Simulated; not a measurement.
# BaF6Cr, r2SCAN +U: a self-consistent calculation at fixed positions

Program: an electronic-structure code (development build), plane waves with its own PAW datasets. The cell matches entry 1525278 of the Crystallography Open Database, at 1.023 times its volume per atom.

## Input

Lengths are in Å, energies in eV and positions fractional. Keys for the starting density, mixing and convergence are left out.

```yaml
crystal:
  lattice:
    - [3.69137843, 2.13121693, 2.39677655]
    - [-3.69137843, 2.13121693, 2.39677655]
    - [0.0, -4.26243386, 2.39677655]
  atoms:
    - { symbol: Ba, position: [0.5, 0.5, 0.5] }
    - { symbol: F, position: [0.26, 0.897, 0.26] }
    - { symbol: F, position: [0.26, 0.26, 0.897] }
    - { symbol: F, position: [0.897, 0.26, 0.26] }
    - { symbol: F, position: [0.74, 0.103, 0.74] }
    - { symbol: F, position: [0.103, 0.74, 0.74] }
    - { symbol: F, position: [0.74, 0.74, 0.103] }
    - { symbol: Cr, position: [0.0, 0.0, 0.0] }
kpoints:
  mp_grid: { grid: [4, 4, 4], shift: [0.0, 0.0, 0.0] }
magnetization:
  spin_polarized: true
scf:
  occupations: { method: fermi_dirac }
hamiltonian:
  pseudopotentials: { kind: paw }
  xc: r2scan
  hubbard:
    projectors: all-electron-ortho-atomic
    sites: [{ species: Cr, l: d, u_eff: 2.91 }]
total_charge: -1
basis:
  ecutwfc: 500
```

## Result

- Free energy: -14208.4339 eV per cell, -1776.0542 eV per atom (its zero depends on the PAW datasets)
- Energy extrapolated to zero smearing: -14208.4339 eV per cell
- Valence electrons: 67
- k-points at the start of the run: 13
- Spin: collinear
- Total spin moment of the cell: about 3.0 μB

Electrons near each atom are the smooth valence density's integral over a sphere (radii in Å: Ba 1.40, F 0.96, Cr 1.40). The spheres may overlap, only waves up to 11 Å⁻¹ are summed, and the values aren't ionic charges. The spin moments are the program's own, from other spheres that don't overlap.

| Atom | Electrons | Spin moment, μB |
|---|---|---|
| Ba 1 | 7.33 | 0.00 |
| F 2 | 6.81 | 0.02 |
| F 3 | 6.81 | 0.02 |
| F 4 | 6.81 | 0.02 |
| F 5 | 6.81 | 0.02 |
| F 6 | 6.81 | 0.02 |
| F 7 | 6.81 | 0.02 |
| Cr 8 | 15.18 | 2.33 |

Eigenvalues of the Hubbard occupation matrices (spin up; spin down):

- Cr 8 3d: 0.25 0.25 0.97 0.97 0.98; 0.09 0.10 0.10 0.21 0.21

Long-wave Fourier components of the smooth valence density, as its integral over the cell times exp(-iG·r), in electrons:

| h k l | d, Å | Re | Im |
|---|---|---|---|
| 0 0 1 | 4.778 | 14.0 | 0.00 |
| 0 1 0 | 4.778 | 14.0 | 0.00 |
| 1 0 0 | 4.778 | 14.0 | 0.00 |
| 0 1 -1 | 3.691 | 11.2 | 0.00 |
| 1 0 -1 | 3.691 | 11.2 | 0.00 |
| 1 -1 0 | 3.691 | 11.2 | 0.00 |
| 0 1 1 | 3.134 | 14.4 | 0.00 |
| 1 0 1 | 3.134 | 14.4 | 0.00 |
| 1 1 0 | 3.134 | 14.4 | 0.00 |
| 1 1 -1 | 2.921 | 15.4 | 0.00 |
| 1 -1 1 | 2.921 | 15.4 | 0.00 |
| 1 -1 -1 | 2.921 | 15.4 | 0.00 |
| 1 1 1 | 2.397 | -19.1 | 0.00 |
| 0 0 2 | 2.389 | -6.42 | 0.00 |

This state isn't known to be the ground state.
